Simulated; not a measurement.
# Cd8Na2Ga2, a composed functional: a self-consistent calculation at fixed positions

Program: an electronic-structure code (development build), plane waves with its own PAW datasets. The cell is a known structure type with other elements put in, at an estimated volume. It was generated, and needn't be a real material.

## Input

Lengths are in Å, energies in eV and positions fractional. Keys for the starting density, mixing and convergence are left out.

```yaml
crystal:
  lattice:
    - [4.481384, 4.119966, 0.0]
    - [4.481384, -4.119966, 0.0]
    - [0.0, 0.0, -8.990456]
  atoms:
    - { symbol: Cd, position: [0.1744, 0.1998, 0.75] }
    - { symbol: Cd, position: [0.8256, 0.8002, 0.25] }
    - { symbol: Cd, position: [0.1998, 0.1744, 0.25] }
    - { symbol: Cd, position: [0.8002, 0.8256, 0.75] }
    - { symbol: Cd, position: [0.6911, 0.3089, 0.572] }
    - { symbol: Cd, position: [0.3089, 0.6911, 0.072] }
    - { symbol: Cd, position: [0.3089, 0.6911, 0.428] }
    - { symbol: Cd, position: [0.6911, 0.3089, 0.928] }
    - { symbol: Na, position: [0.3534, 0.6466, 0.75] }
    - { symbol: Na, position: [0.6466, 0.3534, 0.25] }
    - { symbol: Ga, position: [0.839, 0.161, 0.75] }
    - { symbol: Ga, position: [0.161, 0.839, 0.25] }
kpoints:
  mp_grid: { grid: [3, 3, 2], shift: [0.0, 0.0, 0.0] }
magnetization:
  spin_polarized: false
scf:
  occupations: { method: fermi_dirac, width: 0.0296 }
  lower_state_search: "off"
hamiltonian:
  pseudopotentials: { kind: paw }
  xc: { exchange: r2scan, correlation: pbe }
basis:
  ecutwfc: 500
```

## Result

- Free energy: -76679.9936 eV per cell, -6389.9995 eV per atom (its zero depends on the PAW datasets)
- Energy extrapolated to zero smearing: -76679.9872 eV per cell
- Valence electrons: 204
- k-points at the start of the run: 8
- Spin: not polarised

Electrons near each atom are the smooth valence density's integral over a sphere (radii in Å: Cd 1.40, Na 1.40, Ga 1.40). The spheres may overlap, only waves up to 11 Å⁻¹ are summed, and the values aren't ionic charges.

| Atom | Electrons |
|---|---|
| Cd 1 | 18.94 |
| Cd 2 | 18.94 |
| Cd 3 | 18.94 |
| Cd 4 | 18.94 |
| Cd 5 | 19.06 |
| Cd 6 | 19.06 |
| Cd 7 | 19.06 |
| Cd 8 | 19.06 |
| Na 9 | 8.34 |
| Na 10 | 8.34 |
| Ga 11 | 14.44 |
| Ga 12 | 14.44 |

Long-wave Fourier components of the smooth valence density, as its integral over the cell times exp(-iG·r), in electrons:

| h k l | d, Å | Re | Im |
|---|---|---|---|
| 0 1 0 | 6.066 | 4.19 | 0.00 |
| 1 0 0 | 6.066 | 4.19 | 0.00 |
| 0 1 1 | 5.028 | 36.6 | 0.00 |
| 0 1 -1 | 5.028 | -36.6 | 0.00 |
| 1 0 1 | 5.028 | -36.6 | 0.00 |
| 1 0 -1 | 5.028 | 36.6 | 0.00 |
| 0 0 2 | 4.495 | -61.8 | 0.00 |
| 1 1 0 | 4.481 | 56.6 | 0.00 |
| 1 -1 0 | 4.120 | 2.78 | 0.00 |
| 1 -1 1 | 3.745 | -24.0 | 0.00 |
| 1 -1 -1 | 3.745 | 24.0 | 0.00 |
| 0 1 2 | 3.612 | -38.4 | 0.00 |
| 0 1 -2 | 3.612 | -38.4 | 0.00 |
| 1 0 2 | 3.612 | -38.4 | 0.00 |

This state isn't known to be the ground state.
